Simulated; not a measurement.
# Cs4Si2As4, HSE06: a self-consistent calculation at fixed positions

Program: an electronic-structure code (development build), plane waves with its own PAW datasets. The cell is strained, with displaced atoms. It was generated, and needn't be a real material.

## Input

Lengths are in Å, energies in eV and positions fractional. Keys for the starting density, mixing and convergence are left out.

```yaml
crystal:
  lattice:
    - [0.034005, 0.036642, 6.41877]
    - [7.408795, -3.741224, 3.225981]
    - [7.465414, 3.913888, -3.149577]
  atoms:
    - { symbol: Cs, position: [0.330262, 0.006865, 0.688527] }
    - { symbol: Cs, position: [0.668143, 0.972721, 0.34567] }
    - { symbol: Cs, position: [0.154061, 0.700306, 0.047453] }
    - { symbol: Cs, position: [0.795553, 0.372349, 0.943346] }
    - { symbol: Si, position: [0.290119, 0.457338, 0.542541] }
    - { symbol: Si, position: [0.765792, 0.497048, 0.53551] }
    - { symbol: As, position: [0.396546, 0.745295, 0.43941] }
    - { symbol: As, position: [0.585631, 0.319607, 0.534831] }
    - { symbol: As, position: [0.17609, 0.414371, 0.766126] }
    - { symbol: As, position: [0.811205, 0.577722, 0.236843] }
kpoints:
  mp_grid: { grid: [2, 2, 2], shift: [0, 0, 0] }
magnetization:
  spin_polarized: false
scf:
  occupations: { method: fermi_dirac, width: 0.1166 }
hamiltonian:
  pseudopotentials: { kind: paw }
  xc: hse06
basis:
  ecutwfc: 420
```

## Result

The hybrid ran on the mesh above. Its free energy and density were then corrected to a 4×3×3 mesh, by adding the change that a PBE run showed between the two meshes.

- Free energy: -43405.5008 eV per cell, -4340.5501 eV per atom (its zero depends on the PAW datasets)
- Valence electrons: 104
- k-points at the start of the run: 8
- Spin: not polarised

Electrons near each atom are the smooth valence density's integral over a sphere (radii in Å: Cs 1.40, Si 1.40, As 1.40). The spheres may overlap, only waves up to 11 Å⁻¹ are summed, and the values aren't ionic charges.

| Atom | Electrons |
|---|---|
| Cs 1 | 6.69 |
| Cs 2 | 6.70 |
| Cs 3 | 6.70 |
| Cs 4 | 6.71 |
| Si 5 | 3.98 |
| Si 6 | 3.74 |
| As 7 | 14.28 |
| As 8 | 14.70 |
| As 9 | 14.24 |
| As 10 | 13.92 |

Long-wave Fourier components of the smooth valence density, as its integral over the cell times exp(-iG·r), in electrons:

| h k l | d, Å | Re | Im |
|---|---|---|---|
| 0 1 1 | 7.435 | 23.6 | -1.38 |
| 0 0 1 | 6.896 | -23.3 | 0.30 |
| 0 1 0 | 6.767 | -29.6 | 2.44 |
| 1 1 0 | 5.915 | -2.69 | -5.42 |
| 1 0 -1 | 5.871 | 4.76 | -1.31 |
| 1 0 0 | 4.955 | -11.9 | 0.07 |
| 1 1 -1 | 4.901 | -1.16 | 2.77 |
| 0 1 2 | 4.211 | -3.64 | 3.03 |
| 1 1 1 | 4.167 | -20.5 | -0.09 |
| 0 2 1 | 4.123 | -15.5 | -3.61 |
| 1 0 -2 | 4.105 | -20.1 | 4.54 |
| 1 -1 -1 | 4.080 | 10.2 | -2.74 |
| 1 2 0 | 4.079 | 20.0 | 0.12 |
| 1 2 1 | 3.943 | 0.27 | 4.39 |

This state isn't known to be the ground state.
